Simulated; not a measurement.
# Cd2Sn2Na4S8, r2SCAN: a self-consistent calculation at fixed positions

Program: an electronic-structure code (development build), plane waves with its own PAW datasets. The cell is a slab in vacuum. It was generated, and needn't be a real material.

## Input

Lengths are in Å, energies in eV and positions fractional. Keys for the starting density, mixing and convergence are left out.

```yaml
crystal:
  lattice:
    - [6.747378, 0.0, 0.0]
    - [-0.094517, -9.540663, 0.0]
    - [0.0, 0.0, 21.76898875]
  atoms:
    - { symbol: Cd, position: [0.297827, 0.7989, 0.44707238] }
    - { symbol: Cd, position: [0.762272, 0.295115, 0.58634563] }
    - { symbol: Sn, position: [0.765111, 0.045999, 0.44414027] }
    - { symbol: Sn, position: [0.290237, 0.534934, 0.59217228] }
    - { symbol: Na, position: [0.769547, 0.554602, 0.44506245] }
    - { symbol: Na, position: [0.23624, 0.0529, 0.6095363] }
    - { symbol: Na, position: [0.258357, 0.306057, 0.44358047] }
    - { symbol: Na, position: [0.771107, 0.788262, 0.6086517] }
    - { symbol: S, position: [0.411936, 0.560324, 0.39046371] }
    - { symbol: S, position: [0.875116, 0.060652, 0.54120937] }
    - { symbol: S, position: [0.440184, 0.039566, 0.41557387] }
    - { symbol: S, position: [0.93794, 0.552333, 0.57425865] }
    - { symbol: S, position: [0.915947, 0.267515, 0.39689027] }
    - { symbol: S, position: [0.423861, 0.762951, 0.54485859] }
    - { symbol: S, position: [0.932935, 0.832809, 0.40145274] }
    - { symbol: S, position: [0.416406, 0.323816, 0.56517] }
kpoints:
  mp_grid: { grid: [3, 2, 1], shift: [0.5, 0.5, 0.0] }
magnetization:
  spin_polarized: false
scf:
  occupations: { method: fermi_dirac, width: 0.0232 }
  lower_state_search: "off"
hamiltonian:
  pseudopotentials: { kind: paw }
  xc: r2scan
efield:
  axis: 3
  dipole_correction: true
  amplitude: -0.298
basis:
  ecutwfc: 500
```

## Result

- Free energy: -41820.5130 eV per cell, -2613.7821 eV per atom (its zero depends on the PAW datasets)
- Energy extrapolated to zero smearing: -41820.4906 eV per cell
- Valence electrons: 152
- k-points at the start of the run: 3
- Spin: not polarised

Electrons near each atom are the smooth valence density's integral over a sphere (radii in Å: Cd 1.40, Sn 1.40, Na 1.40, S 1.32). The spheres may overlap, only waves up to 11 Å⁻¹ are summed, and the values aren't ionic charges.

| Atom | Electrons |
|---|---|
| Cd 1 | 18.74 |
| Cd 2 | 18.66 |
| Sn 3 | 12.43 |
| Sn 4 | 12.33 |
| Na 5 | 8.19 |
| Na 6 | 8.12 |
| Na 7 | 8.29 |
| Na 8 | 8.23 |
| S 9 | 5.03 |
| S 10 | 5.43 |
| S 11 | 5.33 |
| S 12 | 5.30 |
| S 13 | 5.14 |
| S 14 | 5.34 |
| S 15 | 5.15 |
| S 16 | 5.47 |

Long-wave Fourier components of the smooth valence density, as the integral over the cell of the density times exp(-iG·r), in electrons:

| h k l | d, Å | Re | Im |
|---|---|---|---|
| 0 0 1 | 21.769 | -132 | 5.98 |
| 0 0 2 | 10.884 | 80.5 | -7.71 |
| 0 1 0 | 9.541 | -0.80 | -0.28 |
| 0 1 1 | 8.738 | 7.18 | -8.68 |
| 0 1 -1 | 8.738 | -7.49 | 8.25 |
| 0 0 3 | 7.256 | -17.5 | 2.84 |
| 0 1 2 | 7.175 | -10.9 | 16.8 |
| 0 1 -2 | 7.175 | 15.8 | -13.4 |
| 1 0 0 | 6.747 | -4.24 | 1.64 |
| 1 0 1 | 6.445 | -0.08 | -0.12 |
| 1 0 -1 | 6.445 | 8.60 | -2.32 |
| 0 1 3 | 5.776 | 11.8 | -22.4 |
| 0 1 -3 | 5.776 | -21.6 | 14.7 |
| 1 0 2 | 5.735 | 3.94 | -2.08 |

This state isn't known to be the ground state.
